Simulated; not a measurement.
# Ag2Tb2, PBE +U: a self-consistent calculation at fixed positions

Program: an electronic-structure code (development build), plane waves with its own PAW datasets. The cell matches entry 1509554 of the Crystallography Open Database, at 1.013 times its volume per atom.

## Input

Lengths are in Å, energies in eV and positions fractional. Keys for the starting density, mixing and convergence are left out.

```yaml
crystal:
  lattice:
    - [7.25052181, 0.0, 0.0]
    - [0.0, 3.62526091, 0.0]
    - [0.0, 0.0, 3.62526091]
  atoms:
    - { symbol: Ag, position: [0.0, 0.0, 0.0] }
    - { symbol: Ag, position: [0.5, 0.0, 0.0] }
    - { symbol: Tb, position: [0.25, 0.5, 0.5], spin: 6.0 }
    - { symbol: Tb, position: [0.75, 0.5, 0.5], spin: -6.0 }
kpoints:
  mp_grid: { grid: [3, 5, 5], shift: [0.0, 0.0, 0.0] }
magnetization:
  spin_polarized: true
scf:
  occupations: { method: fermi_dirac }
hamiltonian:
  pseudopotentials: { kind: paw }
  xc: pbe
  hubbard:
    projectors: all-electron-ortho-atomic
    sites: [{ species: Tb, l: f, u_eff: 2.03 }]
basis:
  ecutwfc: 420
```

## Result

- Free energy: -35069.3905 eV per cell, -8767.3476 eV per atom (its zero depends on the PAW datasets)
- Energy extrapolated to zero smearing: -35069.3160 eV per cell
- Valence electrons: 76
- k-points at the start of the run: 38 (the crystal's symmetry wasn't imposed)
- Spin: collinear
- Total spin moment of the cell: about 0.0 μB

Electrons near each atom are the smooth valence density's integral over a sphere (radii in Å: Ag 1.40, Tb 1.40). The spheres may overlap, only waves up to 11 Å⁻¹ are summed, and the values aren't ionic charges. The spin moments are the program's own, from other spheres that don't overlap.

| Atom | Electrons | Spin moment, μB |
|---|---|---|
| Ag 1 | 18.15 | 0.00 |
| Ag 2 | 18.15 | 0.00 |
| Tb 3 | 16.68 | 5.96 |
| Tb 4 | 16.68 | -5.96 |

Long-wave Fourier components of the smooth valence density, as its integral over the cell times exp(-iG·r), in electrons:

| h k l | d, Å | Re | Im |
|---|---|---|---|
| 0 0 1 | 3.625 | 2.38 | 0.00 |
| 0 1 0 | 3.625 | 2.38 | 0.00 |
| 2 0 0 | 3.625 | 2.39 | 0.00 |
| 0 1 1 | 2.563 | 42.1 | 0.00 |
| 0 1 -1 | 2.563 | 42.2 | 0.00 |
| 2 0 1 | 2.563 | 42.2 | 0.00 |
| 2 0 -1 | 2.563 | 42.2 | 0.00 |
| 2 1 0 | 2.563 | 42.2 | 0.00 |
| 2 -1 0 | 2.563 | 42.2 | 0.00 |
| 2 1 1 | 2.093 | 1.22 | 0.00 |
| 2 1 -1 | 2.093 | 1.24 | 0.00 |
| 2 -1 1 | 2.093 | 1.24 | 0.00 |
| 2 -1 -1 | 2.093 | 1.22 | 0.00 |
| 0 0 2 | 1.813 | 27.5 | 0.00 |

This state isn't known to be the ground state. An open f shell has many self-consistent states, and a run often ends in a higher one.
